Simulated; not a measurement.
# Si5Li4Ga3, a composed functional: a self-consistent calculation at fixed positions

Program: an electronic-structure code (development build), plane waves with its own PAW datasets. The cell is a crystal's, with a point defect. It was generated, and needn't be a real material.

## Input

Lengths are in Å, energies in eV and positions fractional. Keys for the starting density, mixing and convergence are left out.

```yaml
crystal:
  lattice:
    - [-6.213311, 0.007835, -0.083837]
    - [0.083837, 0.021451, 6.127689]
    - [3.056902, 6.193353, -3.000476]
  atoms:
    - { symbol: Si, position: [0.708641, 0.713459, 0.453102] }
    - { symbol: Si, position: [0.296658, 0.254785, 0.476479] }
    - { symbol: Si, position: [0.028406, 0.532904, 0.014073] }
    - { symbol: Si, position: [0.448392, 0.995837, 0.933836] }
    - { symbol: Li, position: [0.973647, 0.046893, 0.984019] }
    - { symbol: Li, position: [0.430964, 0.528034, 0.952726] }
    - { symbol: Li, position: [0.7655, 0.242013, 0.466892] }
    - { symbol: Li, position: [0.202796, 0.738341, 0.505794] }
    - { symbol: Ga, position: [0.894641, 0.390788, 0.282726] }
    - { symbol: Ga, position: [0.378418, 0.89746, 0.313885] }
    - { symbol: Si, position: [0.610952, 0.599278, 0.718582] }
    - { symbol: Ga, position: [0.140174, 0.078412, 0.79099] }
kpoints:
  mp_grid: { grid: [3, 3, 3], shift: [0.5, 0.5, 0.5] }
magnetization:
  spin_polarized: false
scf:
  occupations: { method: gaussian, width: 0.0144 }
  lower_state_search: "off"
hamiltonian:
  pseudopotentials: { kind: paw }
  xc:
    exchange: { pbe: { weight: 1.0, kappa: 0.578, mu: 0.1637 } }
    correlation: lda
basis:
  ecutwfc: 420
```

## Result

- Free energy: -15384.2264 eV per cell, -1282.0189 eV per atom (its zero depends on the PAW datasets)
- Energy extrapolated to zero smearing: -15384.2259 eV per cell
- Valence electrons: 71
- k-points at the start of the run: 14
- Spin: not polarised

Electrons near each atom are the smooth valence density's integral over a sphere (radii in Å: Si 1.40, Li 1.40, Ga 1.40). The spheres may overlap, only waves up to 11 Å⁻¹ are summed, and the values aren't ionic charges.

| Atom | Electrons |
|---|---|
| Si 1 | 3.16 |
| Si 2 | 3.34 |
| Si 3 | 2.99 |
| Si 4 | 3.47 |
| Li 5 | 2.81 |
| Li 6 | 2.58 |
| Li 7 | 2.69 |
| Li 8 | 2.90 |
| Ga 9 | 12.08 |
| Ga 10 | 12.26 |
| Si 11 | 3.22 |
| Ga 12 | 12.41 |

Long-wave Fourier components of the smooth valence density, as its integral over the cell times exp(-iG·r), in electrons:

| h k l | d, Å | Re | Im |
|---|---|---|---|
| 0 0 1 | 6.208 | -4.73 | -7.80 |
| 1 0 0 | 5.561 | 5.64 | -9.93 |
| 1 0 -1 | 5.549 | -3.22 | -5.14 |
| 0 1 0 | 5.509 | 7.44 | -3.95 |
| 0 1 -1 | 5.478 | -0.78 | -11.4 |
| 1 -1 0 | 4.422 | -9.87 | -4.47 |
| 1 1 -1 | 4.303 | 9.26 | -3.23 |
| 1 -1 -1 | 3.607 | 6.10 | -27.7 |
| 1 -1 1 | 3.596 | 11.6 | 30.8 |
| 1 1 0 | 3.548 | 0.29 | -30.1 |
| 1 1 -2 | 3.526 | -12.5 | 27.3 |
| 1 0 1 | 3.448 | 10.5 | 1.01 |
| 0 1 1 | 3.441 | 3.90 | 5.57 |
| 1 0 -2 | 3.440 | -11.5 | 4.29 |

This state isn't known to be the ground state.
